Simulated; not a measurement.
# B2Co2NiY, PBEsol: a self-consistent calculation at fixed positions

Program: an electronic-structure code (development build), plane waves with its own PAW datasets. The cell is a crystal's, with a point defect. It was generated, and needn't be a real material.

## Input

Lengths are in Å, energies in eV and positions fractional. Keys for the starting density, mixing and convergence are left out.

```yaml
crystal:
  lattice:
    - [2.553607, 4.453052, -0.014127]
    - [-2.566033, 4.460226, -0.018475]
    - [0.002619, -0.01134, 3.142955]
  atoms:
    - { symbol: B, position: [0.334283, 0.322736, 0.002186] }
    - { symbol: B, position: [0.672678, 0.671472, 0.996771] }
    - { symbol: Co, position: [0.499467, 0.498944, 0.501295] }
    - { symbol: Co, position: [0.492329, 0.00565, 0.501616] }
    - { symbol: Ni, position: [0.988836, 0.50266, 0.496616] }
    - { symbol: "Y", position: [0.002119, 0.995091, 0.011492] }
kpoints:
  mp_grid: { grid: [4, 4, 6], shift: [0.0, 0.5, 0.0] }
magnetization:
  spin_polarized: false
scf:
  occupations: { method: fermi_dirac }
  lower_state_search: "off"
hamiltonian:
  pseudopotentials: { kind: paw }
  xc: pbesol
basis:
  ecutwfc: 420
```

## Result

- Free energy: -20094.1675 eV per cell, -3349.0279 eV per atom (its zero depends on the PAW datasets)
- Energy extrapolated to zero smearing: -20094.1223 eV per cell
- Valence electrons: 69
- k-points at the start of the run: 48
- Spin: not polarised

Electrons near each atom are the smooth valence density's integral over a sphere (radii in Å: B 1.15, Co 1.39, Ni 1.38, Y 1.40). The spheres may overlap, only waves up to 11 Å⁻¹ are summed, and the values aren't ionic charges.

| Atom | Electrons |
|---|---|
| B 1 | 2.78 |
| B 2 | 2.79 |
| Co 3 | 17.07 |
| Co 4 | 17.19 |
| Ni 5 | 18.14 |
| Y 6 | 9.04 |

Long-wave Fourier components of the smooth valence density, as its integral over the cell times exp(-iG·r), in electrons:

| h k l | d, Å | Re | Im |
|---|---|---|---|
| 1 1 0 | 4.457 | -10.4 | -0.74 |
| 0 1 0 | 4.445 | -10.1 | -0.16 |
| 1 0 0 | 4.434 | -8.24 | 0.29 |
| 0 0 1 | 3.143 | -31.3 | -0.45 |
| 1 1 -1 | 2.577 | 15.7 | 0.85 |
| 1 2 0 | 2.573 | -4.39 | 0.77 |
| 0 1 -1 | 2.572 | 15.9 | 0.42 |
| 1 0 -1 | 2.567 | 13.9 | 0.47 |
| 2 1 0 | 2.567 | -6.27 | -1.05 |
| 1 0 1 | 2.562 | 13.8 | -1.11 |
| 0 1 1 | 2.560 | 15.8 | 0.37 |
| 1 -1 0 | 2.560 | -6.27 | -2.38 |
| 1 1 1 | 2.560 | 15.6 | 0.71 |
| 2 2 0 | 2.228 | 35.0 | 1.81 |

This state isn't known to be the ground state.
